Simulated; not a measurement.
# KF6CrCs2, PBE: a self-consistent calculation at fixed positions

Program: an electronic-structure code (development build), plane waves with its own PAW datasets. The cell is a crystal's, with a point defect. It was generated, and needn't be a real material.

## Input

Lengths are in Å, energies in eV and positions fractional. Keys for the starting density, mixing and convergence are left out.

```yaml
crystal:
  lattice:
    - [-0.020625, 4.487021, 4.504539]
    - [4.444696, -0.0169, 4.500814]
    - [4.419013, 4.457614, 0.008782]
  atoms:
    - { symbol: K, position: [0.496814, 0.498999, 0.499158] }
    - { symbol: F, position: [0.003263, 0.993562, 0.003353] }
    - { symbol: F, position: [0.788198, 0.212657, 0.218167] }
    - { symbol: F, position: [0.2062, 0.799499, 0.204214] }
    - { symbol: F, position: [0.224383, 0.77999, 0.786038] }
    - { symbol: F, position: [0.787772, 0.212327, 0.783904] }
    - { symbol: Cr, position: [0.212348, 0.207289, 0.789393] }
    - { symbol: F, position: [0.782817, 0.797862, 0.208489] }
    - { symbol: Cs, position: [0.251342, 0.248395, 0.245409] }
    - { symbol: Cs, position: [0.74595, 0.744388, 0.753763] }
kpoints:
  mp_grid: { grid: [4, 4, 4], shift: [0.0, 0.0, 0.5] }
magnetization:
  spin_polarized: false
scf:
  occupations: { method: fermi_dirac, width: 0.1007 }
  lower_state_search: "off"
hamiltonian:
  pseudopotentials: { kind: paw }
  xc: pbe
basis:
  ecutwfc: 420
```

## Result

- Free energy: -21099.2044 eV per cell, -2109.9204 eV per atom (its zero depends on the PAW datasets)
- Energy extrapolated to zero smearing: -21098.9688 eV per cell
- Valence electrons: 83
- k-points at the start of the run: 32
- Spin: not polarised

Electrons near each atom are the smooth valence density's integral over a sphere (radii in Å: K 1.40, F 0.96, Cr 1.40, Cs 1.40). The spheres may overlap, only waves up to 11 Å⁻¹ are summed, and the values aren't ionic charges.

| Atom | Electrons |
|---|---|
| K 1 | 7.95 |
| F 2 | 6.54 |
| F 3 | 6.63 |
| F 4 | 6.62 |
| F 5 | 6.63 |
| F 6 | 6.62 |
| Cr 7 | 13.00 |
| F 8 | 6.63 |
| Cs 9 | 6.68 |
| Cs 10 | 6.68 |

Long-wave Fourier components of the smooth valence density, as its integral over the cell times exp(-iG·r), in electrons:

| h k l | d, Å | Re | Im |
|---|---|---|---|
| 1 0 0 | 5.186 | 9.14 | -5.19 |
| 0 1 0 | 5.181 | 10.5 | -4.87 |
| 1 1 1 | 5.154 | 9.87 | -5.13 |
| 0 0 1 | 5.141 | 10.2 | 4.90 |
| 1 1 0 | 4.498 | 12.4 | -2.86 |
| 1 0 1 | 4.481 | 21.5 | -1.27 |
| 0 1 1 | 4.442 | 21.0 | -0.21 |
| 2 1 1 | 3.179 | 4.99 | -2.86 |
| 1 -1 0 | 3.171 | 12.4 | 0.01 |
| 0 1 -1 | 3.170 | 5.61 | -0.19 |
| 1 2 1 | 3.163 | 5.01 | -1.28 |
| 1 0 -1 | 3.159 | 4.50 | -1.80 |
| 1 1 2 | 3.138 | 12.1 | 0.38 |
| 2 1 0 | 2.712 | -4.36 | 2.07 |

This state isn't known to be the ground state.
